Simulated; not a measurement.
# Ag2Yb2S3Se, PBE: a self-consistent calculation at fixed positions

Program: an electronic-structure code (development build), plane waves with its own PAW datasets. The cell is a crystal's, with a point defect. It was generated, and needn't be a real material.

## Input

Lengths are in Å, energies in eV and positions fractional. Keys for the starting density, mixing and convergence are left out.

```yaml
crystal:
  lattice:
    - [-0.015041, 5.462408, 0.003736]
    - [5.447941, -0.015041, -0.149427]
    - [2.881095, 2.719567, -6.003534]
  atoms:
    - { symbol: Ag, position: [0.029559, 0.033264, 0.951359] }
    - { symbol: Ag, position: [0.761961, 0.253785, 0.463411] }
    - { symbol: Yb, position: [0.516223, 0.509233, 0.968485] }
    - { symbol: Yb, position: [0.272668, 0.759887, 0.463722] }
    - { symbol: S, position: [0.220938, 0.200713, 0.576021] }
    - { symbol: S, position: [0.965756, 0.481484, 0.077246] }
    - { symbol: Se, position: [0.75209, 0.7494, 0.498483] }
    - { symbol: S, position: [0.499065, 0.995309, 0.001636] }
kpoints:
  mp_grid: { grid: [4, 4, 3], shift: [0.0, 0.0, 0.0] }
magnetization:
  spin_polarized: true
scf:
  occupations: { method: tetrahedron }
hamiltonian:
  pseudopotentials: { kind: paw }
  xc: pbe
basis:
  ecutwfc: 420
```

## Result

- Free energy: -50953.5226 eV per cell, -6369.1903 eV per atom (its zero depends on the PAW datasets)
- Valence electrons: 120
- k-points at the start of the run: 26
- Spin: collinear
- Total spin moment of the cell: about 0.0 μB

Electrons near each atom are the smooth valence density's integral over a sphere (radii in Å: Ag 1.40, Yb 1.40, S 1.32, Se 1.40). The spheres may overlap, only waves up to 11 Å⁻¹ are summed, and the values aren't ionic charges. The spin moments are the program's own, from other spheres that don't overlap.

| Atom | Electrons | Spin moment, μB |
|---|---|---|
| Ag 1 | 18.09 | 0.00 |
| Ag 2 | 18.09 | 0.00 |
| Yb 3 | 22.00 | 0.24 |
| Yb 4 | 22.03 | -0.23 |
| S 5 | 5.44 | -0.02 |
| S 6 | 5.40 | 0.02 |
| Se 7 | 15.19 | -0.01 |
| S 8 | 5.35 | 0.01 |

Long-wave Fourier components of the smooth valence density, as its integral over the cell times exp(-iG·r), in electrons:

| h k l | d, Å | Re | Im |
|---|---|---|---|
| 0 0 1 | 5.924 | -9.64 | 0.40 |
| 0 1 1 | 5.052 | -2.73 | -13.1 |
| 1 0 0 | 4.963 | -5.11 | 5.31 |
| 1 0 1 | 4.958 | -2.33 | -6.33 |
| 0 1 0 | 4.845 | -2.26 | 11.0 |
| 1 -1 0 | 3.866 | 8.86 | 0.82 |
| 1 1 1 | 3.845 | 8.91 | -2.40 |
| 1 -1 -1 | 3.298 | 38.9 | -19.4 |
| 0 1 2 | 3.284 | -5.97 | 14.7 |
| 1 1 2 | 3.283 | 39.2 | 19.1 |
| 1 0 -1 | 3.202 | -5.19 | -5.04 |
| 1 0 2 | 3.199 | -6.91 | 3.77 |
| 1 -1 1 | 3.180 | 39.5 | 14.7 |
| 1 1 0 | 3.170 | 38.9 | -14.9 |

This state isn't known to be the ground state.
